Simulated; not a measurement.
# NaF6P, PBE: a self-consistent calculation at fixed positions

Program: an electronic-structure code (development build), plane waves with its own PAW datasets. The cell is a crystal's, with a point defect. It was generated, and needn't be a real material.

## Input

Lengths are in Å, energies in eV and positions fractional. Keys for the starting density, mixing and convergence are left out.

```yaml
crystal:
  lattice:
    - [0.023963, 3.812735, 3.831839]
    - [3.780399, 0.065789, 3.790013]
    - [3.854729, 3.845238, -0.00854]
  atoms:
    - { symbol: Na, position: [0.504046, 0.457129, 0.532974] }
    - { symbol: F, position: [0.793255, 0.227078, 0.191] }
    - { symbol: F, position: [0.203556, 0.789388, 0.211779] }
    - { symbol: P, position: [0.186109, 0.777348, 0.781033] }
    - { symbol: F, position: [0.788594, 0.216581, 0.813131] }
    - { symbol: F, position: [0.168529, 0.191025, 0.82229] }
    - { symbol: F, position: [0.798712, 0.775353, 0.216498] }
    - { symbol: F, position: [0.018815, 0.998886, 0.985028] }
kpoints:
  mp_grid: { grid: [4, 4, 4], shift: [0.0, 0.5, 0.0] }
magnetization:
  spin_polarized: false
scf:
  occupations: { method: fermi_dirac }
  lower_state_search: "off"
hamiltonian:
  pseudopotentials: { kind: paw }
  xc: pbe
total_charge: -2
basis:
  ecutwfc: 420
```

## Result

- Free energy: -7061.1404 eV per cell, -882.6425 eV per atom (its zero depends on the PAW datasets)
- Energy extrapolated to zero smearing: -7061.0597 eV per cell
- Valence electrons: 58
- k-points at the start of the run: 32
- Spin: not polarised

Electrons near each atom are the smooth valence density's integral over a sphere (radii in Å: Na 1.40, F 0.96, P 1.39). The spheres may overlap, only waves up to 11 Å⁻¹ are summed, and the values aren't ionic charges.

| Atom | Electrons |
|---|---|
| Na 1 | 8.80 |
| F 2 | 6.83 |
| F 3 | 6.80 |
| P 4 | 5.38 |
| F 5 | 6.85 |
| F 6 | 7.03 |
| F 7 | 6.73 |
| F 8 | 7.45 |

Long-wave Fourier components of the smooth valence density, as its integral over the cell times exp(-iG·r), in electrons:

| h k l | d, Å | Re | Im |
|---|---|---|---|
| 0 0 1 | 4.439 | 9.28 | -1.89 |
| 1 1 1 | 4.425 | 8.26 | -3.32 |
| 1 0 0 | 4.388 | 9.36 | 3.59 |
| 0 1 0 | 4.324 | 5.99 | -4.78 |
| 1 1 0 | 3.815 | 24.2 | -0.89 |
| 0 1 1 | 3.804 | 28.8 | -2.57 |
| 1 0 1 | 3.795 | 23.1 | -0.36 |
| 1 1 2 | 2.722 | 7.31 | -2.70 |
| 1 0 -1 | 2.712 | 8.32 | 2.02 |
| 2 1 1 | 2.703 | 1.64 | -1.14 |
| 0 1 -1 | 2.678 | -0.37 | -0.96 |
| 1 2 1 | 2.676 | 6.57 | -2.34 |
| 1 -1 0 | 2.653 | 5.64 | -1.48 |
| 0 1 2 | 2.317 | 1.61 | 2.68 |

This state isn't known to be the ground state.
